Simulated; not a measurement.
# BaS4, PBE: a self-consistent calculation at fixed positions

Program: an electronic-structure code (development build), plane waves with its own PAW datasets. The system is an isolated atom, molecule or cluster in a periodic box.

## Input

Lengths are in Å, energies in eV and positions fractional. Keys for the starting density, mixing and convergence are left out.

```yaml
crystal:
  lattice:
    - [12.270953, 0.0, 0.0]
    - [0.0, 12.943928, 0.0]
    - [0.0, 0.0, 12.450333]
  atoms:
    - { symbol: Ba, position: [0.56653354, 0.510277175, 0.441619424], spin: 1.0 }
    - { symbol: S, position: [0.662404859, 0.317056544, 0.364627559], spin: 0.0 }
    - { symbol: S, position: [0.605430015, 0.53086849, 0.669511931], spin: 0.0 }
    - { symbol: S, position: [0.334315652, 0.509015289, 0.400611562], spin: 0.0 }
    - { symbol: S, position: [0.665684348, 0.682943456, 0.330488069], spin: 0.0 }
kpoints:
  mp_grid: { grid: [1, 1, 1], shift: [0.0, 0.0, 0.0] }
magnetization:
  spin_polarized: true
scf:
  occupations: { method: fermi_dirac }
hamiltonian:
  pseudopotentials: { kind: paw }
  xc: pbe
basis:
  ecutwfc: 420
total_charge: 1
```

## Result

- Free energy: -9546.0404 eV per cell, -1909.2081 eV per atom (its zero depends on the PAW datasets)
- Energy extrapolated to zero smearing: -9545.8977 eV per cell
- Valence electrons: 33
- k-points at the start of the run: 1
- Spin: collinear
- Total spin moment of the cell: about 7.0 μB

Electrons near each atom are the smooth valence density's integral over a sphere (radii in Å: Ba 1.40, S 1.32). The spheres may overlap, only waves up to 11 Å⁻¹ are summed, and the values aren't ionic charges. The spin moments are the program's own, from other spheres that don't overlap.

| Atom | Electrons | Spin moment, μB |
|---|---|---|
| Ba 1 | 7.43 | 0.02 |
| S 2 | 4.80 | 1.35 |
| S 3 | 4.81 | 1.31 |
| S 4 | 4.81 | 1.32 |
| S 5 | 4.81 | 1.32 |

Long-wave Fourier components of the smooth valence density, as its integral over the cell times exp(-iG·r), in electrons:

| h k l | d, Å | Re | Im |
|---|---|---|---|
| 0 1 0 | 12.944 | -24.6 | 1.99 |
| 0 0 1 | 12.450 | -21.9 | -10.7 |
| 1 0 0 | 12.271 | -21.1 | 11.8 |
| 0 1 1 | 8.973 | 17.3 | 4.68 |
| 0 1 -1 | 8.973 | 17.1 | -5.45 |
| 1 1 0 | 8.905 | 16.1 | -7.11 |
| 1 -1 0 | 8.905 | 17.4 | -4.35 |
| 1 0 1 | 8.740 | 17.5 | -1.16 |
| 1 0 -1 | 8.740 | 11.3 | -11.3 |
| 1 1 1 | 7.243 | -10.9 | 0.97 |
| 1 1 -1 | 7.243 | -13.8 | 5.81 |
| 1 -1 1 | 7.243 | -10.5 | 0.19 |
| 1 -1 -1 | 7.243 | -12.6 | 4.75 |
| 0 2 0 | 6.472 | 10.4 | -3.41 |

This state isn't known to be the ground state.
